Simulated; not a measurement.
# Cd2, PBEsol: a self-consistent calculation at fixed positions

Program: an electronic-structure code (development build), plane waves with its own PAW datasets. The cell is a known structure type with other elements put in, then strained and with its atoms displaced. It was generated, and needn't be a real material.

## Input

Lengths are in Å, energies in eV and positions fractional. Keys for the starting density, mixing and convergence are left out.

```yaml
crystal:
  lattice:
    - [3.18518, 0.00511, 0.00032]
    - [-1.588164, 2.757526, 0.013358]
    - [0.000594, 0.028976, 5.925419]
  atoms:
    - { symbol: Cd, position: [0.29804, 0.682456, 0.292254] }
    - { symbol: Cd, position: [0.74265, 0.330924, 0.728171] }
kpoints:
  mp_grid: { grid: [6, 6, 3], shift: [0.5, 0.5, 0.0] }
magnetization:
  spin_polarized: false
scf:
  occupations: { method: fermi_dirac }
  lower_state_search: "off"
hamiltonian:
  pseudopotentials: { kind: paw }
  xc: pbesol
basis:
  ecutwfc: 420
```

## Result

- Free energy: -16367.8294 eV per cell, -8183.9147 eV per atom (its zero depends on the PAW datasets)
- Energy extrapolated to zero smearing: -16367.8179 eV per cell
- Valence electrons: 40
- k-points at the start of the run: 54
- Spin: not polarised

Electrons near each atom are the smooth valence density's integral over a sphere (radii in Å: Cd 1.40). The spheres may overlap, only waves up to 11 Å⁻¹ are summed, and the values aren't ionic charges.

| Atom | Electrons |
|---|---|
| Cd 1 | 18.64 |
| Cd 2 | 18.64 |

Long-wave Fourier components of the smooth valence density, as its integral over the cell times exp(-iG·r), in electrons:

| h k l | d, Å | Re | Im |
|---|---|---|---|
| 0 0 1 | 5.925 | -7.11 | 0.46 |
| 0 0 2 | 2.963 | -24.3 | 3.14 |
| 1 0 0 | 2.763 | -4.33 | 0.56 |
| 0 1 0 | 2.760 | -11.3 | 0.48 |
| 1 -1 0 | 2.755 | -20.2 | 1.73 |
| 0 1 1 | 2.511 | 22.4 | -2.39 |
| 1 0 1 | 2.509 | -21.3 | 4.15 |
| 1 -1 -1 | 2.503 | -9.87 | 0.21 |
| 1 0 -1 | 2.499 | 23.2 | -1.48 |
| 1 -1 1 | 2.494 | 17.2 | -2.59 |
| 0 1 -1 | 2.493 | -18.2 | -0.40 |
| 0 1 2 | 2.029 | 1.18 | -0.20 |
| 1 0 2 | 2.026 | 9.91 | -2.60 |
| 1 -1 -2 | 2.022 | 18.2 | 0.78 |

This state isn't known to be the ground state.
